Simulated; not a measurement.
# Ir2Cd4Ga6, PBE: a self-consistent calculation at fixed positions

Program: an electronic-structure code (development build), plane waves with its own PAW datasets. The cell is a known structure type with other elements put in, at an estimated volume. It was generated, and needn't be a real material.

## Input

Lengths are in Å, energies in eV and positions fractional. Keys for the starting density, mixing and convergence are left out.

```yaml
crystal:
  lattice:
    - [5.456033, 0.0, 0.0]
    - [-2.728017, 4.725068, 0.0]
    - [0.0, 0.0, 8.350609]
  atoms:
    - { symbol: Ir, position: [0.0, 0.0, 0.0] }
    - { symbol: Ir, position: [0.0, 0.0, 0.5] }
    - { symbol: Cd, position: [0.66667, 0.33333, 0.55235] }
    - { symbol: Cd, position: [0.33334, 0.66667, 0.05235] }
    - { symbol: Cd, position: [0.66667, 0.33333, 0.94765] }
    - { symbol: Cd, position: [0.33333, 0.66666, 0.44765] }
    - { symbol: Ga, position: [0.3178, 0.1589, 0.25] }
    - { symbol: Ga, position: [0.1589, 0.3178, 0.75] }
    - { symbol: Ga, position: [0.8411, 0.1589, 0.25] }
    - { symbol: Ga, position: [0.6822, 0.8411, 0.75] }
    - { symbol: Ga, position: [0.8411, 0.6822, 0.25] }
    - { symbol: Ga, position: [0.1589, 0.8411, 0.75] }
kpoints:
  mp_grid: { grid: [4, 4, 2], shift: [0.0, 0.0, 0.5] }
magnetization:
  spin_polarized: false
scf:
  occupations: { method: fermi_dirac, width: 0.0781 }
  lower_state_search: "off"
hamiltonian:
  pseudopotentials: { kind: paw }
  xc: pbe
basis:
  ecutwfc: 420
```

## Result

- Free energy: -79586.6680 eV per cell, -6632.2223 eV per atom (its zero depends on the PAW datasets)
- Energy extrapolated to zero smearing: -79586.5870 eV per cell
- Valence electrons: 192
- k-points at the start of the run: 4
- Spin: not polarised

Electrons near each atom are the smooth valence density's integral over a sphere (radii in Å: Ir 1.40, Cd 1.40, Ga 1.40). The spheres may overlap, only waves up to 11 Å⁻¹ are summed, and the values aren't ionic charges.

| Atom | Electrons |
|---|---|
| Ir 1 | 16.07 |
| Ir 2 | 16.07 |
| Cd 3 | 18.71 |
| Cd 4 | 18.71 |
| Cd 5 | 18.71 |
| Cd 6 | 18.71 |
| Ga 7 | 12.21 |
| Ga 8 | 12.21 |
| Ga 9 | 12.21 |
| Ga 10 | 12.21 |
| Ga 11 | 12.21 |
| Ga 12 | 12.21 |

Long-wave Fourier components of the smooth valence density, as its integral over the cell times exp(-iG·r), in electrons:

| h k l | d, Å | Re | Im |
|---|---|---|---|
| 0 1 0 | 4.725 | 8.46 | 0.00 |
| 1 -1 0 | 4.725 | 8.46 | 0.00 |
| 1 0 0 | 4.725 | 8.46 | 0.00 |
| 0 0 2 | 4.175 | 13.1 | 0.00 |
| 0 1 1 | 4.112 | 1.69 | 0.00 |
| 0 1 -1 | 4.112 | -1.69 | 0.00 |
| 1 -1 1 | 4.112 | 1.69 | 0.00 |
| 1 -1 -1 | 4.112 | -1.69 | 0.00 |
| 1 0 1 | 4.112 | -1.69 | 0.00 |
| 1 0 -1 | 4.112 | 1.69 | 0.00 |
| 0 1 2 | 3.129 | -13.5 | 0.00 |
| 0 1 -2 | 3.129 | -13.5 | 0.00 |
| 1 -1 2 | 3.129 | -13.5 | 0.00 |
| 1 -1 -2 | 3.129 | -13.5 | 0.00 |

This state isn't known to be the ground state.
